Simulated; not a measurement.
# SnSe4Cu2Hg, PBE: a self-consistent calculation at fixed positions

Program: an electronic-structure code (development build), plane waves with its own PAW datasets. The cell is strained, with displaced atoms. It was generated, and needn't be a real material.

## Input

Lengths are in Å, energies in eV and positions fractional. Keys for the starting density, mixing and convergence are left out.

```yaml
crystal:
  lattice:
    - [0.012591, 5.732608, 0.017992]
    - [5.750427, 0.012591, -0.013572]
    - [2.894802, 2.854977, -5.636761]
  atoms:
    - { symbol: Sn, position: [0.498643, 0.499501, 0.999558] }
    - { symbol: Se, position: [0.407351, 0.425788, 0.708776] }
    - { symbol: Se, position: [0.620351, 0.131858, 0.264367] }
    - { symbol: Se, position: [0.896974, 0.851062, 0.743718] }
    - { symbol: Se, position: [0.113042, 0.641418, 0.276014] }
    - { symbol: Cu, position: [0.74415, 0.235458, 0.481198] }
    - { symbol: Cu, position: [0.306235, 0.751248, 0.465676] }
    - { symbol: Hg, position: [0.965525, 0.007438, 0.026766] }
kpoints:
  mp_grid: { grid: [4, 4, 3], shift: [0.5, 0.0, 0.5] }
magnetization:
  spin_polarized: false
scf:
  occupations: { method: fermi_dirac }
  lower_state_search: "off"
hamiltonian:
  pseudopotentials: { kind: paw }
  xc: pbe
basis:
  ecutwfc: 420
```

## Result

- Free energy: -54964.9763 eV per cell, -6870.6220 eV per atom (its zero depends on the PAW datasets)
- Energy extrapolated to zero smearing: -54964.9729 eV per cell
- Valence electrons: 136
- k-points at the start of the run: 24
- Spin: not polarised

Electrons near each atom are the smooth valence density's integral over a sphere (radii in Å: Sn 1.40, Se 1.40, Cu 1.40, Hg 1.40). The spheres may overlap, only waves up to 11 Å⁻¹ are summed, and the values aren't ionic charges.

| Atom | Electrons |
|---|---|
| Sn 1 | 12.39 |
| Se 2 | 15.27 |
| Se 3 | 15.51 |
| Se 4 | 15.11 |
| Se 5 | 15.16 |
| Cu 6 | 18.62 |
| Cu 7 | 18.90 |
| Hg 8 | 18.76 |

Long-wave Fourier components of the smooth valence density, as its integral over the cell times exp(-iG·r), in electrons:

| h k l | d, Å | Re | Im |
|---|---|---|---|
| 0 0 1 | 5.639 | -13.6 | -8.79 |
| 0 1 1 | 5.133 | 3.91 | -7.73 |
| 1 0 0 | 5.123 | -1.47 | 5.75 |
| 0 1 0 | 5.113 | 3.70 | 4.73 |
| 1 0 1 | 5.097 | 11.8 | 2.45 |
| 1 1 1 | 4.069 | -6.63 | -2.55 |
| 1 -1 0 | 4.051 | -7.32 | 5.08 |
| 1 -1 -1 | 3.302 | 49.1 | -49.7 |
| 1 1 0 | 3.301 | 57.2 | 43.5 |
| 1 1 2 | 3.298 | 46.0 | -40.7 |
| 1 -1 1 | 3.278 | 50.7 | 45.1 |
| 0 1 2 | 3.153 | 0.57 | -6.65 |
| 1 0 -1 | 3.153 | 12.2 | 4.70 |
| 0 1 -1 | 3.140 | 8.13 | 5.82 |

This state isn't known to be the ground state.
